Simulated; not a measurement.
# Sb4Ag2Ce2, PBE +U: a self-consistent calculation at fixed positions

Program: an electronic-structure code (development build), plane waves with its own PAW datasets. The cell is strained, with displaced atoms. It was generated, and needn't be a real material.

## Input

Lengths are in Å, energies in eV and positions fractional. Keys for the starting density, mixing and convergence are left out.

```yaml
crystal:
  lattice:
    - [4.348351, -0.002254, -0.019016]
    - [-0.002254, 4.323162, 0.008313]
    - [-0.04672, 0.020424, 10.723651]
  atoms:
    - { symbol: Sb, position: [0.750083, 0.239496, 0.014827], spin: 0.0 }
    - { symbol: Sb, position: [0.28707, 0.830166, 0.995659], spin: 0.0 }
    - { symbol: Ag, position: [0.711969, 0.262302, 0.506556], spin: 0.0 }
    - { symbol: Ag, position: [0.244789, 0.763797, 0.505333], spin: 0.0 }
    - { symbol: Sb, position: [0.25888, 0.262986, 0.679189], spin: 0.0 }
    - { symbol: Sb, position: [0.785079, 0.759762, 0.315583], spin: 0.0 }
    - { symbol: Ce, position: [0.266971, 0.250846, 0.22196], spin: 1.0 }
    - { symbol: Ce, position: [0.752553, 0.72581, 0.75454], spin: -1.0 }
kpoints:
  mp_grid: { grid: [4, 4, 2], shift: [0.5, 0.0, 0.0] }
magnetization:
  spin_polarized: true
scf:
  occupations: { method: cold, width: 0.0334 }
hamiltonian:
  pseudopotentials: { kind: paw }
  xc: pbe
  hubbard:
    projectors: all-electron-ortho-atomic
    sites: [{ species: Ce, l: f, u: 6.93, j: 0.48 }]
basis:
  ecutwfc: 420
```

## Result

- Free energy: -54273.2318 eV per cell, -6784.1540 eV per atom (its zero depends on the PAW datasets)
- Energy extrapolated to zero smearing: -54273.2320 eV per cell
- Valence electrons: 122
- k-points at the start of the run: 16
- Spin: collinear
- Total spin moment of the cell: about 0.0 μB

Electrons near each atom are the smooth valence density's integral over a sphere (radii in Å: Sb 1.40, Ag 1.40, Ce 1.40). The spheres may overlap, only waves up to 11 Å⁻¹ are summed, and the values aren't ionic charges. The spin moments are the program's own, from other spheres that don't overlap.

| Atom | Electrons | Spin moment, μB |
|---|---|---|
| Sb 1 | 13.24 | 0.00 |
| Sb 2 | 13.23 | 0.00 |
| Ag 3 | 18.08 | 0.00 |
| Ag 4 | 18.08 | 0.00 |
| Sb 5 | 13.29 | 0.00 |
| Sb 6 | 13.20 | -0.01 |
| Ce 7 | 9.39 | 0.99 |
| Ce 8 | 9.32 | -0.99 |

Long-wave Fourier components of the smooth valence density, as its integral over the cell times exp(-iG·r), in electrons:

| h k l | d, Å | Re | Im |
|---|---|---|---|
| 0 0 1 | 10.723 | -17.8 | 0.38 |
| 0 0 2 | 5.362 | 24.6 | -7.10 |
| 1 0 0 | 4.348 | -4.59 | -0.36 |
| 0 1 0 | 4.323 | 4.97 | -1.48 |
| 1 0 -1 | 4.042 | -7.75 | 2.22 |
| 1 0 1 | 4.017 | 7.18 | -2.04 |
| 0 1 1 | 4.015 | 11.3 | -4.34 |
| 0 1 -1 | 4.004 | 0.49 | 0.39 |
| 0 0 3 | 3.574 | 7.62 | 1.39 |
| 1 0 -2 | 3.392 | 8.64 | -3.28 |
| 0 1 2 | 3.372 | -13.0 | -0.62 |
| 1 0 2 | 3.363 | -19.9 | 1.34 |
| 0 1 -2 | 3.359 | 25.6 | -2.90 |
| 1 -1 0 | 3.067 | -15.5 | -9.83 |

This state isn't known to be the ground state. An open f shell has many self-consistent states, and a run often ends in a higher one.
